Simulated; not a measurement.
# Cl8Ni4, a composed functional: a self-consistent calculation at fixed positions

Program: an electronic-structure code (development build), plane waves with its own PAW datasets. The cell is a known structure type with other elements put in, at an estimated volume. It was generated, and needn't be a real material.

## Input

Lengths are in Å, energies in eV and positions fractional. Keys for the starting density, mixing and convergence are left out.

```yaml
crystal:
  lattice:
    - [7.31679737, 0.0, 0.0]
    - [0.0, 8.64439274, 0.0]
    - [0.0, 0.0, 4.15929793]
  atoms:
    - { symbol: Cl, position: [0.022, 0.845, 0.25] }
    - { symbol: Cl, position: [0.978, 0.155, 0.75] }
    - { symbol: Cl, position: [0.522, 0.655, 0.25] }
    - { symbol: Cl, position: [0.478, 0.345, 0.75] }
    - { symbol: Cl, position: [0.644, 0.075, 0.25] }
    - { symbol: Cl, position: [0.356, 0.925, 0.75] }
    - { symbol: Cl, position: [0.144, 0.425, 0.25] }
    - { symbol: Cl, position: [0.856, 0.575, 0.75] }
    - { symbol: Ni, position: [0.231, 0.074, 0.25] }
    - { symbol: Ni, position: [0.769, 0.926, 0.75] }
    - { symbol: Ni, position: [0.731, 0.426, 0.25] }
    - { symbol: Ni, position: [0.269, 0.574, 0.75] }
kpoints:
  mp_grid: { grid: [3, 2, 4], shift: [0.0, 0.5, 0.0] }
magnetization:
  spin_polarized: false
scf:
  occupations: { method: fermi_dirac }
  lower_state_search: "off"
hamiltonian:
  pseudopotentials: { kind: paw }
  xc:
    exchange: { pbe: { weight: 1.0, kappa: 0.542, mu: 0.2031 } }
    correlation: lda
basis:
  ecutwfc: 420
```

## Result

- Free energy: -32169.7412 eV per cell, -2680.8118 eV per atom (its zero depends on the PAW datasets)
- Energy extrapolated to zero smearing: -32169.2819 eV per cell
- Valence electrons: 128
- k-points at the start of the run: 6
- Spin: not polarised

Electrons near each atom are the smooth valence density's integral over a sphere (radii in Å: Cl 1.28, Ni 1.38). The spheres may overlap, only waves up to 11 Å⁻¹ are summed, and the values aren't ionic charges.

| Atom | Electrons |
|---|---|
| Cl 1 | 6.11 |
| Cl 2 | 6.11 |
| Cl 3 | 6.11 |
| Cl 4 | 6.11 |
| Cl 5 | 6.11 |
| Cl 6 | 6.11 |
| Cl 7 | 6.11 |
| Cl 8 | 6.11 |
| Ni 9 | 16.82 |
| Ni 10 | 16.82 |
| Ni 11 | 16.82 |
| Ni 12 | 16.82 |

Long-wave Fourier components of the smooth valence density, as its integral over the cell times exp(-iG·r), in electrons:

| h k l | d, Å | Re | Im |
|---|---|---|---|
| 1 1 0 | 5.585 | 7.12 | 0.00 |
| 1 -1 0 | 5.585 | 7.12 | 0.00 |
| 0 2 0 | 4.322 | 41.3 | 0.00 |
| 0 1 1 | 3.748 | -19.6 | 0.00 |
| 0 1 -1 | 3.748 | 19.6 | 0.00 |
| 1 2 0 | 3.721 | -32.9 | 0.00 |
| 1 -2 0 | 3.721 | 32.9 | 0.00 |
| 2 0 0 | 3.658 | -43.8 | 0.00 |
| 2 1 0 | 3.369 | -9.43 | 0.00 |
| 2 -1 0 | 3.369 | 9.43 | 0.00 |
| 1 1 1 | 3.336 | -40.1 | 0.00 |
| 1 1 -1 | 3.336 | 40.1 | 0.00 |
| 1 -1 1 | 3.336 | -40.1 | 0.00 |
| 1 -1 -1 | 3.336 | 40.1 | 0.00 |

This state isn't known to be the ground state.
